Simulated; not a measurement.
# YGe2Rh2, PBE0: a self-consistent calculation at fixed positions

Program: an electronic-structure code (development build), plane waves with its own PAW datasets. The cell matches entry 1538025 of the Crystallography Open Database, at 0.975 times its volume per atom.

## Input

Lengths are in Å, energies in eV and positions fractional. Keys for the starting density, mixing and convergence are left out.

```yaml
crystal:
  lattice:
    - [0.0, 4.068747, 0.0]
    - [4.068747, 0.0, 0.0]
    - [2.034374, 2.034374, -5.060895]
  atoms:
    - { symbol: "Y", position: [0.0, 0.0, 0.0] }
    - { symbol: Ge, position: [0.378, 0.378, 0.244] }
    - { symbol: Ge, position: [0.622, 0.622, 0.756] }
    - { symbol: Rh, position: [0.75, 0.25, 0.5] }
    - { symbol: Rh, position: [0.25, 0.75, 0.5] }
kpoints:
  mp_grid: { grid: [3, 3, 2], shift: [0, 0, 0] }
magnetization:
  spin_polarized: false
scf:
  occupations: { method: fermi_dirac }
hamiltonian:
  pseudopotentials: { kind: paw }
  xc: pbe0
basis:
  ecutwfc: 420
```

## Result

The hybrid ran on the mesh above. Its free energy and density were then corrected to a 5×5×4 mesh, by adding the change that a PBE run showed between the two meshes.

- Free energy: -25256.2885 eV per cell, -5051.2577 eV per atom (its zero depends on the PAW datasets)
- Valence electrons: 73
- k-points at the start of the run: 8
- Spin: not polarised

Electrons near each atom are the smooth valence density's integral over a sphere (radii in Å: Y 1.40, Ge 1.40, Rh 1.40). The spheres may overlap, only waves up to 11 Å⁻¹ are summed, and the values aren't ionic charges.

| Atom | Electrons |
|---|---|
| Y 1 | 8.85 |
| Ge 2 | 13.53 |
| Ge 3 | 13.53 |
| Rh 4 | 16.62 |
| Rh 5 | 16.62 |

Long-wave Fourier components of the smooth valence density, as its integral over the cell times exp(-iG·r), in electrons:

| h k l | d, Å | Re | Im |
|---|---|---|---|
| 0 0 1 | 5.061 | -19.7 | 0.00 |
| 0 1 0 | 3.775 | -9.06 | 0.00 |
| 0 1 1 | 3.775 | -9.07 | 0.00 |
| 1 0 0 | 3.775 | -9.06 | 0.00 |
| 1 0 1 | 3.775 | -9.07 | 0.00 |
| 1 -1 0 | 2.877 | 3.07 | 0.00 |
| 1 1 1 | 2.877 | 3.02 | 0.00 |
| 0 1 2 | 2.597 | 16.1 | 0.00 |
| 0 1 -1 | 2.597 | 16.1 | 0.00 |
| 1 0 2 | 2.597 | 16.1 | 0.00 |
| 1 0 -1 | 2.597 | 16.1 | 0.00 |
| 0 0 2 | 2.530 | 4.73 | 0.00 |
| 1 1 0 | 2.501 | 22.7 | 0.00 |
| 1 -1 1 | 2.501 | 22.7 | 0.00 |

This state isn't known to be the ground state.
